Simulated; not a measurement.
# Os4Sc2, a composed functional: a self-consistent calculation at fixed positions

Program: an electronic-structure code (development build), plane waves with its own PAW datasets. The cell is a known structure type with other elements put in, then strained and with its atoms displaced. It was generated, and needn't be a real material.

## Input

Lengths are in Å, energies in eV and positions fractional. Keys for the starting density, mixing and convergence are left out.

```yaml
crystal:
  lattice:
    - [-0.047835, 3.579456, 3.631043]
    - [3.603186, 0.058991, 3.524217]
    - [3.67718, 3.546624, -0.015003]
  atoms:
    - { symbol: Os, position: [0.633547, 0.63662, 0.630177] }
    - { symbol: Os, position: [0.127095, 0.645569, 0.583305] }
    - { symbol: Os, position: [0.657466, 0.590858, 0.147941] }
    - { symbol: Os, position: [0.630151, 0.101479, 0.645102] }
    - { symbol: Sc, position: [0.995851, 0.974579, 0.993164] }
    - { symbol: Sc, position: [0.250858, 0.263551, 0.276815] }
kpoints:
  mp_grid: { grid: [4, 5, 4], shift: [0.0, 0.0, 0.5] }
magnetization:
  spin_polarized: false
scf:
  occupations: { method: fermi_dirac }
  lower_state_search: "off"
hamiltonian:
  pseudopotentials: { kind: paw }
  xc: { exchange: r2scan, correlation: pbe }
basis:
  ecutwfc: 500
```

## Result

- Free energy: -49863.7730 eV per cell, -8310.6288 eV per atom (its zero depends on the PAW datasets)
- Energy extrapolated to zero smearing: -49863.6997 eV per cell
- Valence electrons: 86
- k-points at the start of the run: 40
- Spin: not polarised

Electrons near each atom are the smooth valence density's integral over a sphere (radii in Å: Os 1.40, Sc 1.40). The spheres may overlap, only waves up to 11 Å⁻¹ are summed, and the values aren't ionic charges.

| Atom | Electrons |
|---|---|
| Os 1 | 15.46 |
| Os 2 | 15.40 |
| Os 3 | 15.39 |
| Os 4 | 15.49 |
| Sc 5 | 9.78 |
| Sc 6 | 9.78 |

Long-wave Fourier components of the smooth valence density, as its integral over the cell times exp(-iG·r), in electrons:

| h k l | d, Å | Re | Im |
|---|---|---|---|
| 1 0 0 | 4.220 | -6.25 | 11.1 |
| 0 0 1 | 4.167 | -11.8 | 6.80 |
| 1 1 1 | 4.149 | -5.67 | -8.19 |
| 0 1 0 | 4.057 | -8.01 | 10.8 |
| 0 1 1 | 3.663 | -0.61 | 3.47 |
| 1 1 0 | 3.583 | -1.06 | 1.92 |
| 1 0 1 | 3.533 | -1.50 | 1.01 |
| 1 0 -1 | 2.605 | 11.2 | 3.93 |
| 1 1 2 | 2.553 | 9.84 | 4.59 |
| 2 1 1 | 2.549 | 10.0 | -2.06 |
| 1 -1 0 | 2.533 | 10.1 | -2.67 |
| 1 2 1 | 2.519 | 10.1 | 1.45 |
| 0 1 -1 | 2.483 | 10.5 | -6.59 |
| 1 -1 -1 | 2.218 | 14.2 | 9.92 |

This state isn't known to be the ground state.
